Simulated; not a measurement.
# Cr6Pt2, ωPBEh: a self-consistent calculation at fixed positions

Program: an electronic-structure code (development build), plane waves with its own PAW datasets. The cell is a known structure type with other elements put in, at an estimated volume. It was generated, and needn't be a real material.

## Input

Lengths are in Å, energies in eV and positions fractional. Keys for the starting density, mixing and convergence are left out.

```yaml
crystal:
  lattice:
    - [4.53037, 0.0, 0.0]
    - [0.0, 4.53037, 0.0]
    - [0.0, 0.0, 4.53037]
  atoms:
    - { symbol: Cr, position: [0.25, 0.0, 0.5] }
    - { symbol: Cr, position: [0.5, 0.75, 0.0] }
    - { symbol: Cr, position: [0.75, 0.0, 0.5] }
    - { symbol: Cr, position: [0.5, 0.25, 0.0] }
    - { symbol: Cr, position: [0.0, 0.5, 0.75] }
    - { symbol: Cr, position: [0.0, 0.5, 0.25] }
    - { symbol: Pt, position: [0.0, 0.0, 0.0] }
    - { symbol: Pt, position: [0.5, 0.5, 0.5] }
kpoints:
  mp_grid: { grid: [2, 2, 2], shift: [0, 0, 0] }
magnetization:
  spin_polarized: false
scf:
  occupations: { method: fermi_dirac, width: 0.0812 }
hamiltonian:
  pseudopotentials: { kind: paw }
  xc: wpbeh
basis:
  ecutwfc: 420
```

## Result

The hybrid ran on the mesh above. Its free energy and density were then corrected to a 4×4×4 mesh, by adding the change that a PBE run showed between the two meshes.

- Free energy: -45285.5986 eV per cell, -5660.6998 eV per atom (its zero depends on the PAW datasets)
- Valence electrons: 120
- k-points at the start of the run: 4
- Spin: not polarised

Electrons near each atom are the smooth valence density's integral over a sphere (radii in Å: Cr 1.40, Pt 1.40). The spheres may overlap, only waves up to 11 Å⁻¹ are summed, and the values aren't ionic charges.

| Atom | Electrons |
|---|---|
| Cr 1 | 14.18 |
| Cr 2 | 14.18 |
| Cr 3 | 14.18 |
| Cr 4 | 14.18 |
| Cr 5 | 14.18 |
| Cr 6 | 14.18 |
| Pt 7 | 17.67 |
| Pt 8 | 17.67 |

Long-wave Fourier components of the smooth valence density, as its integral over the cell times exp(-iG·r), in electrons:

| h k l | d, Å | Re | Im |
|---|---|---|---|
| 0 1 1 | 3.204 | 3.28 | 0.00 |
| 0 1 -1 | 3.204 | 3.28 | 0.00 |
| 1 0 1 | 3.204 | 3.28 | 0.00 |
| 1 0 -1 | 3.204 | 3.28 | 0.00 |
| 1 1 0 | 3.204 | 3.28 | 0.00 |
| 1 -1 0 | 3.204 | 3.28 | 0.00 |
| 0 0 2 | 2.265 | 30.5 | 0.00 |
| 0 2 0 | 2.265 | 30.5 | 0.00 |
| 2 0 0 | 2.265 | 30.5 | 0.00 |
| 0 1 2 | 2.026 | 26.4 | 0.00 |
| 0 1 -2 | 2.026 | 26.4 | 0.00 |
| 0 2 1 | 2.026 | -26.4 | 0.00 |
| 0 2 -1 | 2.026 | -26.4 | 0.00 |
| 1 0 2 | 2.026 | -26.4 | 0.00 |

This state isn't known to be the ground state.
